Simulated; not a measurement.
# Pb2Sb2P4Cl2, a composed functional: a self-consistent calculation at fixed positions

Program: an electronic-structure code (development build), plane waves with its own PAW datasets. The cell is a known structure type with other elements put in, then strained and with its atoms displaced. It was generated, and needn't be a real material.

## Input

Lengths are in Å, energies in eV and positions fractional. Keys for the starting density, mixing and convergence are left out.

```yaml
crystal:
  lattice:
    - [5.879116, -0.074987, 0.071364]
    - [3.021498, -6.54771, -0.056597]
    - [-0.06939, -0.082113, -5.373947]
  atoms:
    - { symbol: Pb, position: [0.400928, 0.229268, 0.727657] }
    - { symbol: Pb, position: [0.636094, 0.763263, 0.257452] }
    - { symbol: Sb, position: [0.084948, 0.827496, 0.768409] }
    - { symbol: Sb, position: [0.93152, 0.152224, 0.250957] }
    - { symbol: P, position: [0.241647, 0.987063, 0.983717] }
    - { symbol: P, position: [0.766936, 0.001121, 0.508294] }
    - { symbol: P, position: [0.785733, 0.996676, 0.00287] }
    - { symbol: P, position: [0.229309, 0.994096, 0.509058] }
    - { symbol: Cl, position: [0.702484, 0.533795, 0.718228] }
    - { symbol: Cl, position: [0.27851, 0.477489, 0.241138] }
kpoints:
  mp_grid: { grid: [4, 3, 4], shift: [0.5, 0.5, 0.0] }
magnetization:
  spin_polarized: false
scf:
  occupations: { method: fermi_dirac, width: 0.0194 }
  lower_state_search: "off"
hamiltonian:
  pseudopotentials: { kind: paw }
  xc: { exchange: pbe, correlation: lyp }
basis:
  ecutwfc: 420
```

## Result

- Free energy: -41915.7706 eV per cell, -4191.5771 eV per atom (its zero depends on the PAW datasets)
- Energy extrapolated to zero smearing: -41915.7674 eV per cell
- Valence electrons: 92
- k-points at the start of the run: 24
- Spin: not polarised

Electrons near each atom are the smooth valence density's integral over a sphere (radii in Å: Pb 1.40, Sb 1.40, P 1.39, Cl 1.28). The spheres may overlap, only waves up to 11 Å⁻¹ are summed, and the values aren't ionic charges.

| Atom | Electrons |
|---|---|
| Pb 1 | 12.22 |
| Pb 2 | 12.17 |
| Sb 3 | 14.22 |
| Sb 4 | 14.15 |
| P 5 | 5.40 |
| P 6 | 5.44 |
| P 7 | 5.57 |
| P 8 | 5.45 |
| Cl 9 | 6.20 |
| Cl 10 | 6.19 |

Long-wave Fourier components of the smooth valence density, as its integral over the cell times exp(-iG·r), in electrons:

| h k l | d, Å | Re | Im |
|---|---|---|---|
| 0 1 0 | 6.506 | 20.0 | 1.88 |
| 1 1 0 | 5.408 | 7.55 | 1.80 |
| 0 0 1 | 5.371 | -1.53 | 0.42 |
| 1 0 0 | 5.304 | 4.63 | 0.54 |
| 0 1 1 | 4.204 | -0.12 | 1.98 |
| 0 1 -1 | 4.082 | 2.16 | 2.07 |
| 1 0 -1 | 3.842 | -10.8 | 1.02 |
| 1 1 -1 | 3.832 | 15.6 | -0.13 |
| 1 1 1 | 3.790 | -11.0 | 2.36 |
| 1 0 1 | 3.709 | 15.8 | -3.72 |
| 1 2 0 | 3.534 | 13.1 | -0.61 |
| 1 -1 0 | 3.447 | 15.7 | -1.24 |
| 0 2 0 | 3.253 | -8.19 | -1.75 |
| 1 2 1 | 2.964 | -37.0 | -0.70 |

This state isn't known to be the ground state.
